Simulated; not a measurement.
# Ni8Ti8Sn7, r2SCAN: a self-consistent calculation at fixed positions

Program: an electronic-structure code (development build), plane waves with its own PAW datasets. The cell is a crystal's, with a point defect. It was generated, and needn't be a real material.

## Input

Lengths are in Å, energies in eV and positions fractional. Keys for the starting density, mixing and convergence are left out.

```yaml
crystal:
  lattice:
    - [-0.408386, 6.052717, 5.91363]
    - [6.109003, -0.318779, 5.824024]
    - [5.947075, 5.801183, -0.156851]
  atoms:
    - { symbol: Ni, position: [0.98808, 0.994858, 0.011202] }
    - { symbol: Ni, position: [0.963574, 0.018532, 0.505728] }
    - { symbol: Ni, position: [0.982471, 0.509256, 0.015441] }
    - { symbol: Ni, position: [0.003577, 0.492698, 0.501854] }
    - { symbol: Ni, position: [0.516099, 0.977697, 0.010254] }
    - { symbol: Ni, position: [0.505068, 0.015571, 0.482803] }
    - { symbol: Ni, position: [0.500719, 0.506008, 0.00053] }
    - { symbol: Ni, position: [0.517853, 0.515929, 0.479567] }
    - { symbol: Ti, position: [0.115184, 0.137941, 0.115103] }
    - { symbol: Ti, position: [0.146541, 0.12111, 0.637511] }
    - { symbol: Ti, position: [0.128973, 0.622074, 0.115724] }
    - { symbol: Ti, position: [0.123323, 0.615959, 0.626134] }
    - { symbol: Ti, position: [0.641699, 0.115982, 0.13417] }
    - { symbol: Ti, position: [0.607345, 0.128302, 0.616832] }
    - { symbol: Ti, position: [0.613687, 0.660032, 0.121556] }
    - { symbol: Ti, position: [0.634528, 0.610196, 0.616263] }
    - { symbol: Sn, position: [0.223744, 0.251416, 0.235779] }
    - { symbol: Sn, position: [0.216743, 0.273815, 0.755305] }
    - { symbol: Sn, position: [0.240189, 0.740007, 0.251734] }
    - { symbol: Sn, position: [0.243268, 0.745346, 0.763882] }
    - { symbol: Sn, position: [0.7435, 0.26144, 0.239972] }
    - { symbol: Sn, position: [0.757663, 0.769102, 0.20241] }
    - { symbol: Sn, position: [0.763551, 0.741302, 0.743284] }
kpoints:
  mp_grid: { grid: [3, 3, 3], shift: [0.0, 0.0, 0.5] }
magnetization:
  spin_polarized: false
scf:
  occupations: { method: cold, width: 0.0107 }
  lower_state_search: "off"
hamiltonian:
  pseudopotentials: { kind: paw }
  xc: r2scan
basis:
  ecutwfc: 500
```

## Result

- Free energy: -109054.9731 eV per cell, -4741.5206 eV per atom (its zero depends on the PAW datasets)
- Energy extrapolated to zero smearing: -109054.9730 eV per cell
- Valence electrons: 338
- k-points at the start of the run: 14
- Spin: not polarised

Electrons near each atom are the smooth valence density's integral over a sphere (radii in Å: Ni 1.38, Ti 1.40, Sn 1.40). The spheres may overlap, only waves up to 11 Å⁻¹ are summed, and the values aren't ionic charges.

| Atom | Electrons |
|---|---|
| Ni 1 | 17.60 |
| Ni 2 | 17.38 |
| Ni 3 | 17.65 |
| Ni 4 | 17.54 |
| Ni 5 | 17.60 |
| Ni 6 | 17.62 |
| Ni 7 | 17.45 |
| Ni 8 | 17.56 |
| Ti 9 | 11.22 |
| Ti 10 | 11.00 |
| Ti 11 | 11.25 |
| Ti 12 | 11.14 |
| Ti 13 | 11.08 |
| Ti 14 | 10.83 |
| Ti 15 | 11.40 |
| Ti 16 | 10.81 |
| Sn 17 | 12.55 |
| Sn 18 | 12.74 |
| Sn 19 | 12.56 |
| Sn 20 | 12.54 |
| Sn 21 | 12.57 |
| Sn 22 | 12.73 |
| Sn 23 | 12.50 |

Long-wave Fourier components of the smooth valence density, as its integral over the cell times exp(-iG·r), in electrons:

| h k l | d, Å | Re | Im |
|---|---|---|---|
| 1 0 0 | 7.301 | 6.01 | -2.16 |
| 0 1 0 | 7.163 | -3.04 | 14.5 |
| 0 0 1 | 6.928 | 7.00 | -18.7 |
| 1 1 1 | 6.690 | -0.07 | -13.9 |
| 0 1 1 | 6.208 | -8.70 | 6.46 |
| 1 0 1 | 6.066 | 18.5 | 4.60 |
| 1 1 0 | 5.943 | -15.8 | 1.55 |
| 1 -1 0 | 4.555 | 9.18 | 13.4 |
| 1 0 -1 | 4.385 | -10.4 | -4.61 |
| 0 1 -1 | 4.275 | 11.0 | 13.1 |
| 2 1 1 | 4.216 | 9.72 | -9.01 |
| 1 2 1 | 4.207 | -11.5 | -6.63 |
| 1 1 2 | 4.151 | 9.33 | 12.4 |
| 1 -1 -1 | 3.861 | -0.50 | -7.92 |

This state isn't known to be the ground state.
